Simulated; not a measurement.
# O2SeSm2, HSE06: a self-consistent calculation at fixed positions

Program: an electronic-structure code (development build), plane waves with its own PAW datasets. The cell matches entry 2310834 of the Crystallography Open Database, at 1.008 times its volume per atom.

## Input

Lengths are in Å, energies in eV and positions fractional. Keys for the starting density, mixing and convergence are left out.

```yaml
crystal:
  lattice:
    - [3.926366, 0.0, 0.0]
    - [-1.963183, 3.400337, 0.0]
    - [0.0, 0.0, 6.930297]
  atoms:
    - { symbol: O, position: [0.3333, 0.6667, 0.62] }
    - { symbol: O, position: [0.6667, 0.3333, 0.38] }
    - { symbol: Se, position: [0.0, 0.0, 0.0] }
    - { symbol: Sm, position: [0.3333, 0.6667, 0.29], spin: 5.0 }
    - { symbol: Sm, position: [0.6667, 0.3333, 0.71], spin: -5.0 }
kpoints:
  mp_grid: { grid: [3, 3, 2], shift: [0, 0, 0] }
magnetization:
  spin_polarized: true
scf:
  occupations: { method: fermi_dirac }
hamiltonian:
  pseudopotentials: { kind: paw }
  xc: hse06
basis:
  ecutwfc: 420
```

## Result

- Free energy: -23107.9391 eV per cell, -4621.5878 eV per atom (its zero depends on the PAW datasets)
- Energy extrapolated to zero smearing: -23107.9391 eV per cell
- Valence electrons: 60
- Spin: collinear
- Total spin moment of the cell: about 0.0 μB

Electrons near each atom are the smooth valence density's integral over a sphere (radii in Å: O 0.95, Se 1.40, Sm 1.40). The spheres may overlap, only waves up to 11 Å⁻¹ are summed, and the values aren't ionic charges. The spin moments are the program's own, from other spheres that don't overlap.

| Atom | Electrons | Spin moment, μB |
|---|---|---|
| O 1 | 5.74 | 0.02 |
| O 2 | 5.74 | -0.01 |
| Se 3 | 15.20 | 0.00 |
| Sm 4 | 13.63 | 4.89 |
| Sm 5 | 13.63 | -4.89 |

Long-wave Fourier components of the smooth valence density, as its integral over the cell times exp(-iG·r), in electrons:

| h k l | d, Å | Re | Im |
|---|---|---|---|
| 0 0 1 | 6.930 | -0.39 | 0.00 |
| 0 0 2 | 3.465 | -4.45 | 0.01 |
| 0 1 0 | 3.400 | -2.79 | 0.00 |
| 1 0 0 | 3.400 | -2.78 | 0.01 |
| 1 -1 0 | 3.400 | -2.80 | 0.00 |
| 0 1 1 | 3.053 | 25.9 | 0.00 |
| 0 1 -1 | 3.053 | 7.58 | 0.00 |
| 1 0 1 | 3.053 | 7.58 | -0.01 |
| 1 0 -1 | 3.053 | 25.8 | 0.00 |
| 1 -1 1 | 3.053 | 25.9 | 0.00 |
| 1 -1 -1 | 3.053 | 7.59 | 0.00 |
| 0 1 2 | 2.427 | 16.0 | 0.00 |
| 0 1 -2 | 2.427 | 14.0 | 0.00 |
| 1 0 2 | 2.427 | 14.0 | 0.01 |

This state isn't known to be the ground state. A hybrid can settle in a wrong state on a partly filled d or f shell, so these values are doubtful.
